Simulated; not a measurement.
# Bi2Ba2S8B2, PBE: a self-consistent calculation at fixed positions

Program: an electronic-structure code (development build), plane waves with its own PAW datasets. The cell is strained, with displaced atoms. It was generated, and needn't be a real material.

## Input

Lengths are in Å, energies in eV and positions fractional. Keys for the starting density, mixing and convergence are left out.

```yaml
crystal:
  lattice:
    - [0.098341, 6.131335, -0.160118]
    - [7.435549, -2.947663, 0.138893]
    - [1.460377, 0.213768, -7.818614]
  atoms:
    - { symbol: Bi, position: [0.454238, 0.911611, 0.26005] }
    - { symbol: Bi, position: [0.548159, 0.095225, 0.743277] }
    - { symbol: Ba, position: [0.807201, 0.640036, 0.692138] }
    - { symbol: Ba, position: [0.171309, 0.357954, 0.308568] }
    - { symbol: S, position: [0.345796, 0.684814, 0.553047] }
    - { symbol: S, position: [0.664058, 0.332836, 0.443404] }
    - { symbol: S, position: [0.965999, 0.931298, 0.320862] }
    - { symbol: S, position: [0.029581, 0.06983, 0.679853] }
    - { symbol: S, position: [0.611549, 0.715848, 0.069108] }
    - { symbol: S, position: [0.878885, 0.273633, 0.933117] }
    - { symbol: S, position: [0.388419, 0.274309, 0.936074] }
    - { symbol: S, position: [0.11415, 0.725865, 0.066526] }
    - { symbol: B, position: [0.896471, 0.7926, 0.154907] }
    - { symbol: B, position: [0.105019, 0.203774, 0.847154] }
kpoints:
  mp_grid: { grid: [3, 3, 3], shift: [0.0, 0.0, 0.5] }
magnetization:
  spin_polarized: false
scf:
  occupations: { method: fermi_dirac }
  lower_state_search: "off"
hamiltonian:
  pseudopotentials: { kind: paw }
  xc: pbe
basis:
  ecutwfc: 420
```

## Result

- Free energy: -44233.3948 eV per cell, -3159.5282 eV per atom (its zero depends on the PAW datasets)
- Energy extrapolated to zero smearing: -44233.3948 eV per cell
- Valence electrons: 104
- k-points at the start of the run: 14
- Spin: not polarised

Electrons near each atom are the smooth valence density's integral over a sphere (radii in Å: Bi 1.40, Ba 1.40, S 1.32, B 1.15). The spheres may overlap, only waves up to 11 Å⁻¹ are summed, and the values aren't ionic charges.

| Atom | Electrons |
|---|---|
| Bi 1 | 12.62 |
| Bi 2 | 12.64 |
| Ba 3 | 7.32 |
| Ba 4 | 7.32 |
| S 5 | 5.23 |
| S 6 | 5.21 |
| S 7 | 5.48 |
| S 8 | 5.49 |
| S 9 | 5.47 |
| S 10 | 5.50 |
| S 11 | 5.49 |
| S 12 | 5.53 |
| B 13 | 3.38 |
| B 14 | 3.31 |

Long-wave Fourier components of the smooth valence density, as the integral over the cell of the density times exp(-iG·r), in electrons:

| h k l | d, Å | Re | Im |
|---|---|---|---|
| 0 0 1 | 7.822 | 0.44 | -0.25 |
| 0 1 0 | 7.367 | 14.5 | -0.33 |
| 0 1 1 | 5.903 | 15.7 | -0.38 |
| 1 0 0 | 5.699 | -9.62 | 1.02 |
| 1 -1 0 | 5.611 | -8.84 | -0.35 |
| 0 1 -1 | 4.949 | -14.2 | -0.46 |
| 1 0 1 | 4.881 | -9.02 | -0.78 |
| 1 -1 -1 | 4.603 | -7.98 | -0.97 |
| 1 -1 1 | 4.516 | 11.1 | -0.09 |
| 1 0 -1 | 4.373 | 11.8 | 0.45 |
| 0 0 2 | 3.911 | -17.2 | 0.44 |
| 1 1 0 | 3.873 | -9.53 | -0.97 |
| 1 -2 0 | 3.790 | -10.4 | -0.52 |
| 0 1 2 | 3.736 | -0.79 | 0.75 |

This state isn't known to be the ground state.
